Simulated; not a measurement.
# O6Cr2Ce2, PBE: a self-consistent calculation at fixed positions

Program: an electronic-structure code (development build), plane waves with its own PAW datasets. The cell is strained, with displaced atoms. It was generated, and needn't be a real material.

## Input

Lengths are in Å, energies in eV and positions fractional. Keys for the starting density, mixing and convergence are left out.

```yaml
crystal:
  lattice:
    - [7.750069, -0.077668, 0.055926]
    - [-0.038834, 3.894371, -0.012196]
    - [0.027963, -0.012196, 3.81475]
  atoms:
    - { symbol: O, position: [0.246563, 0.506038, 0.989231] }
    - { symbol: O, position: [0.736168, 0.466095, 0.008619] }
    - { symbol: O, position: [0.994472, 0.465916, 0.471545] }
    - { symbol: O, position: [0.489347, 0.450002, 0.54126] }
    - { symbol: O, position: [0.254113, 0.020466, 0.519947] }
    - { symbol: O, position: [0.768632, 0.044386, 0.460129] }
    - { symbol: Cr, position: [0.256177, 0.479431, 0.467477] }
    - { symbol: Cr, position: [0.750735, 0.447192, 0.476164] }
    - { symbol: Ce, position: [0.998633, 0.975486, 0.999074] }
    - { symbol: Ce, position: [0.501908, 0.992834, 0.01584] }
kpoints:
  mp_grid: { grid: [3, 5, 5], shift: [0.5, 0.5, 0.0] }
magnetization:
  spin_polarized: true
scf:
  occupations: { method: fermi_dirac, width: 0.0774 }
hamiltonian:
  pseudopotentials: { kind: paw }
  xc: pbe
basis:
  ecutwfc: 420
```

## Result

- Free energy: -23320.1875 eV per cell, -2332.0187 eV per atom (its zero depends on the PAW datasets)
- Energy extrapolated to zero smearing: -23320.0765 eV per cell
- Valence electrons: 88
- k-points at the start of the run: 38
- Spin: collinear
- Total spin moment of the cell: about -2.0 μB

Electrons near each atom are the smooth valence density's integral over a sphere (radii in Å: O 0.95, Cr 1.40, Ce 1.40). The spheres may overlap, only waves up to 11 Å⁻¹ are summed, and the values aren't ionic charges. The spin moments are the program's own, from other spheres that don't overlap.

| Atom | Electrons | Spin moment, μB |
|---|---|---|
| O 1 | 5.75 | 0.06 |
| O 2 | 5.77 | -0.02 |
| O 3 | 5.73 | 0.00 |
| O 4 | 5.75 | 0.01 |
| O 5 | 5.74 | 0.04 |
| O 6 | 5.92 | -0.03 |
| Cr 7 | 14.89 | 1.99 |
| Cr 8 | 15.58 | -1.67 |
| Ce 9 | 9.26 | -0.96 |
| Ce 10 | 9.28 | -0.95 |

Long-wave Fourier components of the smooth valence density, as its integral over the cell times exp(-iG·r), in electrons:

| h k l | d, Å | Re | Im |
|---|---|---|---|
| 1 0 0 | 7.748 | -0.28 | -0.07 |
| 0 1 0 | 3.894 | -17.8 | -9.21 |
| 2 0 0 | 3.874 | -18.4 | 2.27 |
| 0 0 1 | 3.814 | -17.8 | -4.53 |
| 1 -1 0 | 3.507 | -2.99 | -0.45 |
| 1 1 0 | 3.452 | 4.74 | 1.73 |
| 1 0 1 | 3.442 | 1.49 | -1.26 |
| 1 0 -1 | 3.403 | -2.47 | 1.87 |
| 2 -1 0 | 2.774 | 16.6 | -4.56 |
| 2 0 1 | 2.738 | 16.9 | -0.23 |
| 0 1 -1 | 2.733 | 16.7 | 6.02 |
| 2 1 0 | 2.719 | 17.1 | 5.41 |
| 0 1 1 | 2.716 | 15.1 | 9.57 |
| 2 0 -1 | 2.699 | 16.1 | -7.13 |

This state isn't known to be the ground state. An open f shell has many self-consistent states, and a run often ends in a higher one.
